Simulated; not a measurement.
# Mo2Rb4F8, PBE: a self-consistent calculation at fixed positions

Program: an electronic-structure code (development build), plane waves with its own PAW datasets. The cell is a known structure type with other elements put in, at an estimated volume. It was generated, and needn't be a real material.

## Input

Lengths are in Å, energies in eV and positions fractional. Keys for the starting density, mixing and convergence are left out.

```yaml
crystal:
  lattice:
    - [0.0, 6.525913, 0.0]
    - [6.690288, -3.262957, 0.0]
    - [3.541453, 0.0, -7.378363]
  atoms:
    - { symbol: Mo, position: [0.174, 0.348, 0.773] }
    - { symbol: Mo, position: [0.826, 0.652, 0.227] }
    - { symbol: Rb, position: [0.515, 0.03, 0.763] }
    - { symbol: Rb, position: [0.485, 0.97, 0.237] }
    - { symbol: F, position: [0.336, 0.672, 0.623] }
    - { symbol: F, position: [0.664, 0.328, 0.377] }
    - { symbol: F, position: [0.084, 0.168, 0.649] }
    - { symbol: F, position: [0.916, 0.832, 0.351] }
    - { symbol: Rb, position: [0.848, 0.696, 0.731] }
    - { symbol: Rb, position: [0.152, 0.304, 0.269] }
    - { symbol: F, position: [0.38, 0.282, 0.926] }
    - { symbol: F, position: [0.098, 0.718, 0.074] }
    - { symbol: F, position: [0.62, 0.718, 0.074] }
    - { symbol: F, position: [0.902, 0.282, 0.926] }
kpoints:
  mp_grid: { grid: [3, 3, 3], shift: [0.0, 0.0, 0.5] }
magnetization:
  spin_polarized: false
scf:
  occupations: { method: fermi_dirac, width: 0.0703 }
  lower_state_search: "off"
hamiltonian:
  pseudopotentials: { kind: paw }
  xc: pbe
basis:
  ecutwfc: 420
```

## Result

- Free energy: -29450.2654 eV per cell, -2103.5904 eV per atom (its zero depends on the PAW datasets)
- Energy extrapolated to zero smearing: -29450.1394 eV per cell
- Valence electrons: 120
- k-points at the start of the run: 10
- Spin: not polarised

Electrons near each atom are the smooth valence density's integral over a sphere (radii in Å: Mo 1.40, Rb 1.40, F 0.96). The spheres may overlap, only waves up to 11 Å⁻¹ are summed, and the values aren't ionic charges.

| Atom | Electrons |
|---|---|
| Mo 1 | 13.25 |
| Mo 2 | 13.25 |
| Rb 3 | 7.44 |
| Rb 4 | 7.44 |
| F 5 | 6.71 |
| F 6 | 6.71 |
| F 7 | 6.75 |
| F 8 | 6.75 |
| Rb 9 | 7.45 |
| Rb 10 | 7.45 |
| F 11 | 6.73 |
| F 12 | 6.73 |
| F 13 | 6.73 |
| F 14 | 6.73 |

Long-wave Fourier components of the smooth valence density, as its integral over the cell times exp(-iG·r), in electrons:

| h k l | d, Å | Re | Im |
|---|---|---|---|
| 0 0 1 | 7.378 | 9.44 | 0.00 |
| 0 1 1 | 6.153 | 17.0 | 0.00 |
| 0 1 0 | 6.032 | -9.53 | 0.00 |
| 1 0 0 | 5.740 | 10.5 | 0.00 |
| 1 -1 0 | 5.740 | 10.5 | 0.00 |
| 1 0 1 | 5.064 | 19.8 | 0.00 |
| 1 -1 -1 | 5.064 | 19.8 | 0.00 |
| 1 0 -1 | 4.136 | -21.3 | 0.00 |
| 1 -1 1 | 4.136 | -21.3 | 0.00 |
| 0 1 2 | 4.014 | 26.0 | 0.00 |
| 0 1 -1 | 3.913 | -22.9 | 0.00 |
| 0 0 2 | 3.689 | -26.7 | 0.00 |
| 1 1 1 | 3.663 | -9.82 | 0.00 |
| 1 -2 -1 | 3.663 | -9.82 | 0.00 |

This state isn't known to be the ground state.
